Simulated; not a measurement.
# Ir3Zr, r2SCAN: a self-consistent calculation at fixed positions

Program: an electronic-structure code (development build), plane waves with its own PAW datasets. The cell is a known structure type with other elements put in, then strained and with its atoms displaced. It was generated, and needn't be a real material.

## Input

Lengths are in Å, energies in eV and positions fractional. Keys for the starting density, mixing and convergence are left out.

```yaml
crystal:
  lattice:
    - [3.781362, -0.071463, -0.031067]
    - [-0.071463, 3.869171, -0.004212]
    - [-0.031067, -0.004212, 3.880192]
  atoms:
    - { symbol: Ir, position: [0.015585, 0.51955, 0.512385] }
    - { symbol: Ir, position: [0.452388, 0.993036, 0.494288] }
    - { symbol: Ir, position: [0.5204, 0.534393, 0.003862] }
    - { symbol: Zr, position: [0.985739, 0.999051, 0.040867] }
kpoints:
  mp_grid: { grid: [5, 5, 5], shift: [0.0, 0.0, 0.5] }
magnetization:
  spin_polarized: false
scf:
  occupations: { method: fermi_dirac, width: 0.1415 }
  lower_state_search: "off"
hamiltonian:
  pseudopotentials: { kind: paw }
  xc: r2scan
basis:
  ecutwfc: 500
```

## Result

- Free energy: -40042.8589 eV per cell, -10010.7147 eV per atom (its zero depends on the PAW datasets)
- Energy extrapolated to zero smearing: -40042.7772 eV per cell
- Valence electrons: 63
- k-points at the start of the run: 63
- Spin: not polarised

Electrons near each atom are the smooth valence density's integral over a sphere (radii in Å: Ir 1.40, Zr 1.40). The spheres may overlap, only waves up to 11 Å⁻¹ are summed, and the values aren't ionic charges.

| Atom | Electrons |
|---|---|
| Ir 1 | 16.49 |
| Ir 2 | 16.53 |
| Ir 3 | 16.45 |
| Zr 4 | 10.76 |

Long-wave Fourier components of the smooth valence density, as the integral over the cell of the density times exp(-iG·r), in electrons:

| h k l | d, Å | Re | Im |
|---|---|---|---|
| 0 0 1 | 3.880 | -4.73 | -1.77 |
| 0 1 0 | 3.867 | -4.16 | 4.72 |
| 1 0 0 | 3.779 | -3.94 | -2.50 |
| 1 -1 0 | 2.755 | -3.53 | -1.32 |
| 0 1 -1 | 2.743 | -3.80 | 2.69 |
| 0 1 1 | 2.735 | -3.82 | -1.69 |
| 1 0 -1 | 2.729 | -4.34 | 5.31 |
| 1 0 1 | 2.685 | -4.03 | 4.97 |
| 1 1 0 | 2.654 | -3.48 | -3.51 |
| 1 -1 -1 | 2.257 | 24.4 | 4.33 |
| 1 -1 1 | 2.236 | 24.1 | 1.39 |
| 1 1 -1 | 2.204 | 22.9 | 0.25 |
| 1 1 1 | 2.177 | 22.1 | -2.45 |
| 0 0 2 | 1.940 | 18.5 | -2.12 |

This state isn't known to be the ground state.
